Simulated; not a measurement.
# IrTi, PBE: a self-consistent calculation at fixed positions

Program: an electronic-structure code (development build), plane waves with its own PAW datasets. The cell matches entry 1523519 of the Crystallography Open Database, at 1.044 times its volume per atom.

## Input

Lengths are in Å, energies in eV and positions fractional. Keys for the starting density, mixing and convergence are left out.

```yaml
crystal:
  lattice:
    - [2.96729087, 0.0, 0.0]
    - [0.0, 2.96729087, 0.0]
    - [0.0, 0.0, 3.4958237]
  atoms:
    - { symbol: Ir, position: [0.0, 0.0, 0.0], spin: 1, spin_axis: [0.0, 0.0, 1.0] }
    - { symbol: Ti, position: [0.5, 0.5, 0.5], spin: 1, spin_axis: [0.0, 0.0, 1.0] }
kpoints:
  mp_grid: { grid: [6, 6, 5], shift: [0.5, 0.5, 0.0] }
magnetization:
  noncollinear: true
  spin_orbit: false
scf:
  occupations: { method: fermi_dirac }
hamiltonian:
  pseudopotentials: { kind: paw }
  xc: pbe
basis:
  ecutwfc: 420
```

## Result

- Free energy: -14436.6905 eV per cell, -7218.3452 eV per atom (its zero depends on the PAW datasets)
- Energy extrapolated to zero smearing: -14436.6566 eV per cell
- Valence electrons: 29
- k-points at the start of the run: 18
- Spin: spinor wavefunctions, with every site's spin moment under 0.01 μB

Electrons near each atom are the smooth valence density's integral over a sphere (radii in Å: Ir 1.40, Ti 1.40). The spheres may overlap, only waves up to 11 Å⁻¹ are summed, and the values aren't ionic charges.

| Atom | Electrons |
|---|---|
| Ir 1 | 16.05 |
| Ti 2 | 11.09 |

Long-wave Fourier components of the smooth valence density, as its integral over the cell times exp(-iG·r), in electrons:

| h k l | d, Å | Re | Im |
|---|---|---|---|
| 0 0 1 | 3.496 | 3.22 | 0.00 |
| 0 1 0 | 2.967 | 2.65 | 0.00 |
| 1 0 0 | 2.967 | 2.65 | 0.00 |
| 0 1 1 | 2.262 | 12.5 | 0.00 |
| 0 1 -1 | 2.262 | 12.5 | 0.00 |
| 1 0 1 | 2.262 | 12.5 | 0.00 |
| 1 0 -1 | 2.262 | 12.5 | 0.00 |
| 1 1 0 | 2.098 | 11.3 | 0.00 |
| 1 -1 0 | 2.098 | 11.3 | 0.00 |
| 1 1 1 | 1.799 | 0.41 | 0.00 |
| 1 1 -1 | 1.799 | 0.41 | 0.00 |
| 1 -1 1 | 1.799 | 0.41 | 0.00 |
| 1 -1 -1 | 1.799 | 0.41 | 0.00 |
| 0 0 2 | 1.748 | 8.14 | 0.00 |

This state isn't known to be the ground state.
